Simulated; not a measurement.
# Pd2Pb4, r2SCAN: a self-consistent calculation at fixed positions

Program: an electronic-structure code (development build), plane waves with its own PAW datasets. The cell is strained, with displaced atoms. It was generated, and needn't be a real material.

## Input

Lengths are in Å, energies in eV and positions fractional. Keys for the starting density, mixing and convergence are left out.

```yaml
crystal:
  lattice:
    - [-3.466609, 3.478979, 2.954508]
    - [3.462765, -3.475426, 2.945818]
    - [3.466558, 3.475375, -2.950335]
  atoms:
    - { symbol: Pd, position: [0.227261, 0.248424, 0.983026] }
    - { symbol: Pd, position: [0.710104, 0.724626, 0.982477] }
    - { symbol: Pb, position: [0.668684, 0.153826, 0.814534] }
    - { symbol: Pb, position: [0.136215, 0.328857, 0.477286] }
    - { symbol: Pb, position: [0.328515, 0.842147, 0.194853] }
    - { symbol: Pb, position: [0.832975, 0.663992, 0.502362] }
kpoints:
  mp_grid: { grid: [4, 4, 4], shift: [0.0, 0.5, 0.0] }
magnetization:
  spin_polarized: false
scf:
  occupations: { method: cold, width: 0.0311 }
  lower_state_search: "off"
hamiltonian:
  pseudopotentials: { kind: paw }
  xc: r2scan
basis:
  ecutwfc: 500
```

## Result

- Free energy: -61656.0749 eV per cell, -10276.0125 eV per atom (its zero depends on the PAW datasets)
- Energy extrapolated to zero smearing: -61656.0745 eV per cell
- Valence electrons: 92
- k-points at the start of the run: 32
- Spin: not polarised

Electrons near each atom are the smooth valence density's integral over a sphere (radii in Å: Pd 1.40, Pb 1.40). The spheres may overlap, only waves up to 11 Å⁻¹ are summed, and the values aren't ionic charges.

| Atom | Electrons |
|---|---|
| Pd 1 | 17.27 |
| Pd 2 | 17.25 |
| Pb 3 | 12.04 |
| Pb 4 | 12.03 |
| Pb 5 | 12.01 |
| Pb 6 | 12.02 |

Long-wave Fourier components of the smooth valence density, as the integral over the cell of the density times exp(-iG·r), in electrons:

| h k l | d, Å | Re | Im |
|---|---|---|---|
| 1 -1 0 | 4.909 | 17.8 | 4.15 |
| 0 0 1 | 4.909 | 16.7 | 1.69 |
| 1 0 0 | 4.502 | 0.41 | 0.75 |
| 0 1 -1 | 4.497 | -2.26 | -0.91 |
| 1 0 -1 | 4.495 | 1.02 | 0.02 |
| 0 1 0 | 4.489 | -0.91 | -0.27 |
| 1 -1 1 | 3.477 | 11.7 | 5.12 |
| 1 -1 -1 | 3.465 | 12.7 | -0.10 |
| 1 1 -1 | 2.950 | 6.77 | -2.39 |
| 2 -1 0 | 2.752 | 18.0 | 2.10 |
| 1 0 1 | 2.750 | -23.2 | -1.49 |
| 0 1 -2 | 2.749 | -23.2 | 0.16 |
| 1 -2 1 | 2.748 | 17.9 | 0.97 |
| 2 -1 -1 | 2.747 | -23.6 | -1.92 |

This state isn't known to be the ground state.
